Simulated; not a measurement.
# AuYb, PBE: a self-consistent calculation at fixed positions

Program: an electronic-structure code (development build), plane waves with its own PAW datasets. The cell matches entry 2310080 of the Crystallography Open Database, at 1.020 times its volume per atom.

## Input

Lengths are in Å, energies in eV and positions fractional. Keys for the starting density, mixing and convergence are left out.

```yaml
crystal:
  lattice:
    - [3.58738818, 0.0, 0.0]
    - [0.0, 3.58738818, 0.0]
    - [0.0, 0.0, 3.58738818]
  atoms:
    - { symbol: Au, position: [0.0, 0.0, 0.0] }
    - { symbol: Yb, position: [0.5, 0.5, 0.5] }
kpoints:
  mp_grid: { grid: [5, 5, 5], shift: [0.0, 0.0, 0.0] }
magnetization:
  spin_polarized: false
scf:
  occupations: { method: methfessel_paxton, width: 0.0165 }
  lower_state_search: "off"
hamiltonian:
  pseudopotentials: { kind: paw }
  xc: pbe
basis:
  ecutwfc: 420
```

## Result

- Free energy: -26945.9966 eV per cell, -13472.9983 eV per atom (its zero depends on the PAW datasets)
- Energy extrapolated to zero smearing: -26945.9964 eV per cell
- Valence electrons: 43
- k-points at the start of the run: 10
- Spin: not polarised

Electrons near each atom are the smooth valence density's integral over a sphere (radii in Å: Au 1.40, Yb 1.40). The spheres may overlap, only waves up to 11 Å⁻¹ are summed, and the values aren't ionic charges.

| Atom | Electrons |
|---|---|
| Au 1 | 17.87 |
| Yb 2 | 22.06 |

Long-wave Fourier components of the smooth valence density, as its integral over the cell times exp(-iG·r), in electrons:

| h k l | d, Å | Re | Im |
|---|---|---|---|
| 0 0 1 | 3.587 | -4.59 | 0.00 |
| 0 1 0 | 3.587 | -4.59 | 0.00 |
| 1 0 0 | 3.587 | -4.59 | 0.00 |
| 0 1 1 | 2.537 | 24.6 | 0.00 |
| 0 1 -1 | 2.537 | 24.6 | 0.00 |
| 1 0 1 | 2.537 | 24.6 | 0.00 |
| 1 0 -1 | 2.537 | 24.6 | 0.00 |
| 1 1 0 | 2.537 | 24.6 | 0.00 |
| 1 -1 0 | 2.537 | 24.6 | 0.00 |
| 1 1 1 | 2.071 | -5.02 | 0.00 |
| 1 1 -1 | 2.071 | -5.02 | 0.00 |
| 1 -1 1 | 2.071 | -5.02 | 0.00 |
| 1 -1 -1 | 2.071 | -5.02 | 0.00 |
| 0 0 2 | 1.794 | 16.2 | 0.00 |

This state isn't known to be the ground state.
